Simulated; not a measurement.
# Se4Cl4Hg6, PBE: a self-consistent calculation at fixed positions

Program: an electronic-structure code (development build), plane waves with its own PAW datasets. The cell is strained, with displaced atoms. It was generated, and needn't be a real material.

## Input

Lengths are in Å, energies in eV and positions fractional. Keys for the starting density, mixing and convergence are left out.

```yaml
crystal:
  lattice:
    - [-4.376802, 4.513428, 4.613618]
    - [4.403231, -4.49542, 4.622039]
    - [4.36782, 4.486438, -4.59561]
  atoms:
    - { symbol: Se, position: [0.557612, 0.533405, 0.516265] }
    - { symbol: Se, position: [0.478452, 0.956214, 0.926994] }
    - { symbol: Se, position: [0.979083, 0.529275, 0.992276] }
    - { symbol: Se, position: [0.983448, 0.94673, 0.455709] }
    - { symbol: Cl, position: [0.018768, 0.056007, 0.055053] }
    - { symbol: Cl, position: [0.485978, 0.972154, 0.482464] }
    - { symbol: Cl, position: [0.457961, 0.499401, 0.031376] }
    - { symbol: Cl, position: [0.025485, 0.510399, 0.49614] }
    - { symbol: Hg, position: [0.25646, 0.560414, 0.331282] }
    - { symbol: Hg, position: [0.723897, 0.947712, 0.175871] }
    - { symbol: Hg, position: [0.29732, 0.273748, 0.564249] }
    - { symbol: Hg, position: [0.146139, 0.736879, 0.882494] }
    - { symbol: Hg, position: [0.552112, 0.274522, 0.246201] }
    - { symbol: Hg, position: [0.955989, 0.222461, 0.796369] }
kpoints:
  mp_grid: { grid: [3, 3, 3], shift: [0.0, 0.0, 0.5] }
magnetization:
  spin_polarized: false
scf:
  occupations: { method: fermi_dirac }
  lower_state_search: "off"
hamiltonian:
  pseudopotentials: { kind: paw }
  xc: pbe
basis:
  ecutwfc: 420
```

## Result

- Free energy: -109077.9490 eV per cell, -7791.2821 eV per atom (its zero depends on the PAW datasets)
- Energy extrapolated to zero smearing: -109077.9489 eV per cell
- Valence electrons: 212
- k-points at the start of the run: 14
- Spin: not polarised

Electrons near each atom are the smooth valence density's integral over a sphere (radii in Å: Se 1.40, Cl 1.28, Hg 1.40). The spheres may overlap, only waves up to 11 Å⁻¹ are summed, and the values aren't ionic charges.

| Atom | Electrons |
|---|---|
| Se 1 | 15.23 |
| Se 2 | 15.32 |
| Se 3 | 15.38 |
| Se 4 | 15.00 |
| Cl 5 | 6.19 |
| Cl 6 | 6.17 |
| Cl 7 | 6.17 |
| Cl 8 | 6.25 |
| Hg 9 | 18.61 |
| Hg 10 | 18.78 |
| Hg 11 | 18.50 |
| Hg 12 | 18.73 |
| Hg 13 | 18.70 |
| Hg 14 | 18.66 |

Long-wave Fourier components of the smooth valence density, as its integral over the cell times exp(-iG·r), in electrons:

| h k l | d, Å | Re | Im |
|---|---|---|---|
| 1 0 0 | 6.458 | 3.08 | -18.0 |
| 0 1 -1 | 6.433 | 12.6 | 16.3 |
| 0 1 0 | 6.379 | -4.63 | -8.89 |
| 1 0 -1 | 6.341 | 0.00 | -14.1 |
| 1 -1 0 | 6.288 | -5.23 | 18.2 |
| 0 0 1 | 6.275 | 0.34 | -12.6 |
| 1 1 -1 | 4.618 | -57.1 | 1.45 |
| 1 -1 1 | 4.500 | -48.2 | -6.36 |
| 1 -1 -1 | 4.386 | -52.9 | 13.5 |
| 1 1 0 | 3.732 | 7.21 | 35.1 |
| 0 2 -1 | 3.724 | -9.91 | 29.8 |
| 2 0 -1 | 3.719 | 26.8 | -23.3 |
| 1 1 -2 | 3.707 | -20.5 | -38.2 |
| 1 0 1 | 3.679 | 28.1 | 37.1 |

This state isn't known to be the ground state.
